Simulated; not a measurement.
# F6Rb2Ca2, r2SCAN: a self-consistent calculation at fixed positions

Program: an electronic-structure code (development build), plane waves with its own PAW datasets. The cell is a known structure type with other elements put in, at an estimated volume, with no exact symmetry. It was generated, and needn't be a real material.

## Input

Lengths are in Å, energies in eV and positions fractional. Keys for the starting density, mixing and convergence are left out.

```yaml
crystal:
  lattice:
    - [9.15293762, -0.16117405, -0.09290132]
    - [-0.08058652, 4.39791122, -0.05297461]
    - [-0.04645066, -0.05297461, 4.64006131]
  atoms:
    - { symbol: F, position: [0.000978, 0.479951, 0.515573] }
    - { symbol: F, position: [0.494888, 0.48961, 0.492844] }
    - { symbol: F, position: [0.248135, 0.987202, 0.527159] }
    - { symbol: F, position: [0.751385, 0.011059, 0.512885] }
    - { symbol: F, position: [0.254137, 0.512809, 0.006355] }
    - { symbol: F, position: [0.743233, 0.494015, 0.009578] }
    - { symbol: Rb, position: [0.004192, 0.00691, 0.011872] }
    - { symbol: Rb, position: [0.496058, 0.007402, 0.978323] }
    - { symbol: Ca, position: [0.247719, 0.506374, 0.509701] }
    - { symbol: Ca, position: [0.751984, 0.483646, 0.494111] }
kpoints:
  mp_grid: { grid: [2, 4, 4], shift: [0.0, 0.0, 0.0] }
magnetization:
  spin_polarized: false
scf:
  occupations: { method: fermi_dirac }
  lower_state_search: "off"
hamiltonian:
  pseudopotentials: { kind: paw }
  xc: r2scan
basis:
  ecutwfc: 500
```

## Result

- Free energy: -15077.3302 eV per cell, -1507.7330 eV per atom (its zero depends on the PAW datasets)
- Energy extrapolated to zero smearing: -15077.3302 eV per cell
- Valence electrons: 80
- k-points at the start of the run: 20
- Spin: not polarised

Electrons near each atom are the smooth valence density's integral over a sphere (radii in Å: F 0.96, Rb 1.40, Ca 1.40). The spheres may overlap, only waves up to 11 Å⁻¹ are summed, and the values aren't ionic charges.

| Atom | Electrons |
|---|---|
| F 1 | 6.73 |
| F 2 | 6.73 |
| F 3 | 6.75 |
| F 4 | 6.75 |
| F 5 | 6.72 |
| F 6 | 6.72 |
| Rb 7 | 7.44 |
| Rb 8 | 7.44 |
| Ca 9 | 8.62 |
| Ca 10 | 8.61 |

Long-wave Fourier components of the smooth valence density, as the integral over the cell of the density times exp(-iG·r), in electrons:

| h k l | d, Å | Re | Im |
|---|---|---|---|
| 1 0 0 | 9.147 | -0.12 | -0.68 |
| 0 0 1 | 4.638 | -15.3 | 1.89 |
| 2 0 0 | 4.574 | -15.4 | 0.04 |
| 0 1 0 | 4.395 | -15.2 | -1.87 |
| 1 0 -1 | 4.172 | -2.09 | 0.12 |
| 1 0 1 | 4.103 | 0.68 | -0.37 |
| 1 -1 0 | 4.019 | -2.22 | 0.36 |
| 1 1 0 | 3.906 | 3.02 | -0.38 |
| 2 0 -1 | 3.291 | 9.61 | -0.02 |
| 0 1 -1 | 3.229 | 9.44 | -0.61 |
| 2 -1 0 | 3.228 | 9.44 | 1.32 |
| 2 0 1 | 3.223 | 9.34 | -0.89 |
| 0 1 1 | 3.153 | 9.12 | 3.10 |
| 2 1 0 | 3.113 | 9.01 | -1.56 |

This state isn't known to be the ground state.
